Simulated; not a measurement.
# Cd2H4O4, PBE: a self-consistent calculation at fixed positions

Program: an electronic-structure code (development build), plane waves with its own PAW datasets. The cell is strained, with displaced atoms. It was generated, and needn't be a real material.

## Input

Lengths are in Å, energies in eV and positions fractional. Keys for the starting density, mixing and convergence are left out.

```yaml
crystal:
  lattice:
    - [-0.105256, -0.001216, 3.457137]
    - [5.628972, 0.000203, -0.025823]
    - [2.762041, 5.1472, 1.713835]
  atoms:
    - { symbol: Cd, position: [0.839829, 0.857126, 0.294441] }
    - { symbol: Cd, position: [0.162474, 0.140908, 0.68917] }
    - { symbol: H, position: [0.153166, 0.678874, 0.669664] }
    - { symbol: H, position: [0.843567, 0.356411, 0.319599] }
    - { symbol: H, position: [0.831831, 0.512173, 0.98509] }
    - { symbol: O, position: [0.452331, 0.112647, 0.999299] }
    - { symbol: O, position: [0.191151, 0.589582, 0.556215] }
    - { symbol: O, position: [0.786306, 0.14867, 0.429163] }
    - { symbol: H, position: [0.258361, 0.655628, 0.009608] }
    - { symbol: O, position: [0.944356, 0.703909, 0.000763] }
kpoints:
  mp_grid: { grid: [6, 4, 4], shift: [0.5, 0.0, 0.5] }
magnetization:
  spin_polarized: false
scf:
  occupations: { method: cold, width: 0.2533 }
  lower_state_search: "off"
hamiltonian:
  pseudopotentials: { kind: paw }
  xc: pbe
basis:
  ecutwfc: 420
```

## Result

- Free energy: -18839.0306 eV per cell, -1883.9031 eV per atom (its zero depends on the PAW datasets)
- Energy extrapolated to zero smearing: -18839.0306 eV per cell
- Valence electrons: 68
- k-points at the start of the run: 48
- Spin: not polarised

Electrons near each atom are the smooth valence density's integral over a sphere (radii in Å: Cd 1.40, H 0.66, O 0.95). The spheres may overlap, only waves up to 11 Å⁻¹ are summed, and the values aren't ionic charges.

| Atom | Electrons |
|---|---|
| Cd 1 | 18.79 |
| Cd 2 | 18.72 |
| H 3 | 0.97 |
| H 4 | 0.92 |
| H 5 | 0.63 |
| O 6 | 5.49 |
| O 7 | 5.77 |
| O 8 | 5.78 |
| H 9 | 0.71 |
| O 10 | 5.73 |

Long-wave Fourier components of the smooth valence density, as its integral over the cell times exp(-iG·r), in electrons:

| h k l | d, Å | Re | Im |
|---|---|---|---|
| 0 0 1 | 5.148 | -9.44 | -1.03 |
| 0 1 1 | 4.937 | 17.4 | 1.36 |
| 0 1 0 | 4.937 | 20.7 | 0.82 |
| 1 0 0 | 3.278 | 18.5 | 0.21 |
| 1 0 1 | 3.276 | 19.4 | 1.03 |
| 1 -1 0 | 2.992 | 16.3 | -2.85 |
| 0 1 2 | 2.930 | -20.1 | 2.92 |
| 0 1 -1 | 2.930 | -19.1 | 6.17 |
| 1 1 1 | 2.900 | 13.6 | -0.55 |
| 0 2 1 | 2.813 | 22.9 | 3.25 |
| 1 -1 -1 | 2.588 | -7.77 | -11.7 |
| 1 -1 1 | 2.586 | -1.08 | -12.6 |
| 0 0 2 | 2.574 | -5.14 | -1.46 |
| 1 1 0 | 2.527 | -8.89 | 9.99 |

This state isn't known to be the ground state.
